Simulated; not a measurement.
# Bi2PrBrO4, a composed functional: a self-consistent calculation at fixed positions

Program: an electronic-structure code (development build), plane waves with its own PAW datasets. The cell is a slab in vacuum. It was generated, and needn't be a real material.

## Input

Lengths are in Å, energies in eV and positions fractional. Keys for the starting density, mixing and convergence are left out.

```yaml
crystal:
  lattice:
    - [3.896254, 0.0, 0.0]
    - [-0.107533, 3.915445, 0.0]
    - [0.0, 0.0, 18.083072]
  atoms:
    - { symbol: Bi, position: [0.573238, 0.517567, 0.254313] }
    - { symbol: Bi, position: [0.490343, 0.51378, 0.013255] }
    - { symbol: Pr, position: [0.046528, 0.971314, 0.399273] }
    - { symbol: Br, position: [0.949301, 0.012349, 0.146941] }
    - { symbol: O, position: [0.449364, 0.032486, 0.315961] }
    - { symbol: O, position: [0.001246, 0.529479, 0.320912] }
    - { symbol: O, position: [0.614069, 0.915218, 0.482621] }
    - { symbol: O, position: [0.960124, 0.434022, 0.470378] }
kpoints:
  mp_grid: { grid: [5, 5, 1], shift: [0.5, 0.0, 0.0] }
magnetization:
  spin_polarized: false
scf:
  occupations: { method: fermi_dirac }
  lower_state_search: "off"
hamiltonian:
  pseudopotentials: { kind: paw }
  xc:
    exchange: { pbe: { weight: 1.0, kappa: 0.749, mu: 0.1067 } }
    correlation: lyp
basis:
  ecutwfc: 420
```

## Result

- Free energy: -36113.4030 eV per cell, -4514.1754 eV per atom (its zero depends on the PAW datasets)
- Energy extrapolated to zero smearing: -36113.2801 eV per cell
- Valence electrons: 74
- k-points at the start of the run: 13
- Spin: not polarised

Electrons near each atom are the smooth valence density's integral over a sphere (radii in Å: Bi 1.40, Pr 1.40, Br 1.40, O 0.95). The spheres may overlap, only waves up to 11 Å⁻¹ are summed, and the values aren't ionic charges.

| Atom | Electrons |
|---|---|
| Bi 1 | 12.76 |
| Bi 2 | 12.57 |
| Pr 3 | 10.52 |
| Br 4 | 6.02 |
| O 5 | 5.65 |
| O 6 | 5.69 |
| O 7 | 5.30 |
| O 8 | 5.35 |

Long-wave Fourier components of the smooth valence density, as its integral over the cell times exp(-iG·r), in electrons:

| h k l | d, Å | Re | Im |
|---|---|---|---|
| 0 0 1 | 18.083 | -8.68 | -41.3 |
| 0 0 2 | 9.041 | 5.21 | 15.4 |
| 0 0 3 | 6.028 | 11.7 | -3.99 |
| 0 0 4 | 4.521 | 17.1 | -2.17 |
| 0 1 0 | 3.915 | -8.27 | 3.38 |
| 1 0 0 | 3.895 | -5.95 | 5.80 |
| 0 1 1 | 3.827 | -10.9 | 2.22 |
| 0 1 -1 | 3.827 | -13.9 | -4.13 |
| 1 0 1 | 3.808 | -10.9 | -0.50 |
| 1 0 -1 | 3.808 | -17.0 | -3.57 |
| 0 0 5 | 3.617 | -1.23 | -10.0 |
| 0 1 2 | 3.593 | -0.42 | 3.95 |
| 0 1 -2 | 3.593 | 1.90 | -2.18 |
| 1 0 2 | 3.577 | 3.84 | 5.17 |

This state isn't known to be the ground state.
